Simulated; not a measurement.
# Ba2O4, PBE0: a self-consistent calculation at fixed positions

Program: an electronic-structure code (development build), plane waves with its own PAW datasets. The cell is strained, with displaced atoms. It was generated, and needn't be a real material.

## Input

Lengths are in Å, energies in eV and positions fractional. Keys for the starting density, mixing and convergence are left out.

```yaml
crystal:
  lattice:
    - [-1.892991, 1.91795, 3.296452]
    - [3.808177, -0.023805, 0.025684]
    - [1.845381, 5.704458, -3.295456]
  atoms:
    - { symbol: Ba, position: [0.975397, 0.961582, 0.988232] }
    - { symbol: Ba, position: [0.489969, 0.987932, 0.496294] }
    - { symbol: O, position: [0.112882, 0.437221, 0.291732] }
    - { symbol: O, position: [0.587095, 0.429948, 0.786154] }
    - { symbol: O, position: [0.396531, 0.60921, 0.193726] }
    - { symbol: O, position: [0.890451, 0.592444, 0.704447] }
kpoints:
  mp_grid: { grid: [2, 2, 1], shift: [0, 0, 0] }
magnetization:
  spin_polarized: false
scf:
  occupations: { method: fermi_dirac }
hamiltonian:
  pseudopotentials: { kind: paw }
  xc: pbe0
basis:
  ecutwfc: 420
```

## Result

The hybrid ran on the mesh above. Its free energy and density were then corrected to a 5×5×3 mesh, by adding the change that a PBE run showed between the two meshes.

- Free energy: -14175.7883 eV per cell, -2362.6314 eV per atom (its zero depends on the PAW datasets)
- Valence electrons: 44
- k-points at the start of the run: 4
- Spin: not polarised

Electrons near each atom are the smooth valence density's integral over a sphere (radii in Å: Ba 1.40, O 0.95). The spheres may overlap, only waves up to 11 Å⁻¹ are summed, and the values aren't ionic charges.

| Atom | Electrons |
|---|---|
| Ba 1 | 7.42 |
| Ba 2 | 7.41 |
| O 3 | 6.10 |
| O 4 | 6.06 |
| O 5 | 6.10 |
| O 6 | 6.06 |

Long-wave Fourier components of the smooth valence density, as its integral over the cell times exp(-iG·r), in electrons:

| h k l | d, Å | Re | Im |
|---|---|---|---|
| 0 0 1 | 6.604 | 0.16 | 0.55 |
| 1 0 0 | 3.819 | -0.63 | -0.07 |
| 0 1 0 | 3.320 | -8.07 | 3.05 |
| 1 0 -1 | 3.309 | 14.2 | 0.37 |
| 1 -1 0 | 3.305 | 0.16 | 0.07 |
| 1 0 1 | 3.303 | -6.91 | 0.43 |
| 0 0 2 | 3.302 | -7.66 | -0.39 |
| 0 1 1 | 3.293 | 0.37 | 0.88 |
| 1 -1 -1 | 3.281 | -6.40 | -2.11 |
| 0 1 -1 | 2.721 | -0.47 | 0.91 |
| 1 -1 1 | 2.711 | 21.7 | 2.70 |
| 0 1 2 | 2.677 | 21.5 | 0.82 |
| 1 -1 -2 | 2.672 | -0.33 | -0.40 |
| 1 0 -2 | 2.500 | 0.00 | -0.43 |

This state isn't known to be the ground state.
